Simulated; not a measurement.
# Ga6Nd2, PBE +U: a self-consistent calculation at fixed positions

Program: an electronic-structure code (development build), plane waves with its own PAW datasets. The cell matches entry 1522433 of the Crystallography Open Database, at 0.974 times its volume per atom.

## Input

Lengths are in Å, energies in eV and positions fractional. Keys for the starting density, mixing and convergence are left out.

```yaml
crystal:
  lattice:
    - [4.63464947, 4.63464947, 0.0]
    - [0.0, 4.63464947, 4.63464947]
    - [4.63464947, 0.0, 4.63464947]
  atoms:
    - { symbol: Ga, position: [0.0, 0.5, 0.0] }
    - { symbol: Ga, position: [0.5, 0.0, 0.5] }
    - { symbol: Ga, position: [0.0, 0.0, 0.5] }
    - { symbol: Ga, position: [0.5, 0.5, 0.0] }
    - { symbol: Ga, position: [0.0, 0.5, 0.5] }
    - { symbol: Ga, position: [0.5, 0.0, 0.0] }
    - { symbol: Nd, position: [0.0, 0.0, 0.0], spin: 3.0 }
    - { symbol: Nd, position: [0.5, 0.5, 0.5], spin: -3.0 }
kpoints:
  mp_grid: { grid: [4, 4, 4], shift: [0.0, 0.0, 0.0] }
magnetization:
  spin_polarized: true
scf:
  occupations: { method: fermi_dirac }
hamiltonian:
  pseudopotentials: { kind: paw }
  xc: pbe
  hubbard:
    projectors: all-electron-ortho-atomic
    sites: [{ species: Nd, l: f, u_eff: 7.16 }]
basis:
  ecutwfc: 420
```

## Result

- Free energy: -37361.8149 eV per cell, -4670.2269 eV per atom (its zero depends on the PAW datasets)
- Energy extrapolated to zero smearing: -37361.7309 eV per cell
- Valence electrons: 106
- k-points at the start of the run: 36 (the crystal's symmetry wasn't imposed)
- Spin: collinear
- Total spin moment of the cell: about 0.0 μB

Electrons near each atom are the smooth valence density's integral over a sphere (radii in Å: Ga 1.40, Nd 1.40). The spheres may overlap, only waves up to 11 Å⁻¹ are summed, and the values aren't ionic charges. The spin moments are the program's own, from other spheres that don't overlap.

| Atom | Electrons | Spin moment, μB |
|---|---|---|
| Ga 1 | 11.70 | 0.00 |
| Ga 2 | 11.70 | 0.00 |
| Ga 3 | 11.70 | 0.00 |
| Ga 4 | 11.69 | 0.00 |
| Ga 5 | 11.69 | 0.00 |
| Ga 6 | 11.70 | 0.00 |
| Nd 7 | 11.38 | 3.06 |
| Nd 8 | 11.38 | -3.06 |

Long-wave Fourier components of the smooth valence density, as its integral over the cell times exp(-iG·r), in electrons:

| h k l | d, Å | Re | Im |
|---|---|---|---|
| 0 1 1 | 4.635 | -2.34 | 0.00 |
| 1 0 1 | 4.635 | -2.34 | 0.00 |
| 1 1 0 | 4.635 | -2.34 | 0.00 |
| 1 2 1 | 3.277 | -4.77 | 0.00 |
| 2 1 1 | 3.277 | -4.77 | 0.00 |
| 0 1 -1 | 3.277 | -4.77 | 0.00 |
| 1 0 -1 | 3.277 | -4.77 | 0.00 |
| 1 1 2 | 3.277 | -4.77 | 0.00 |
| 1 -1 0 | 3.277 | -4.77 | 0.00 |
| 0 0 2 | 2.676 | 61.7 | 0.00 |
| 0 2 0 | 2.676 | 61.7 | 0.00 |
| 2 0 0 | 2.676 | 61.7 | 0.00 |
| 2 2 2 | 2.676 | 61.7 | 0.00 |
| 0 2 2 | 2.317 | 54.8 | 0.00 |

This state isn't known to be the ground state. An open f shell has many self-consistent states, and a run often ends in a higher one.
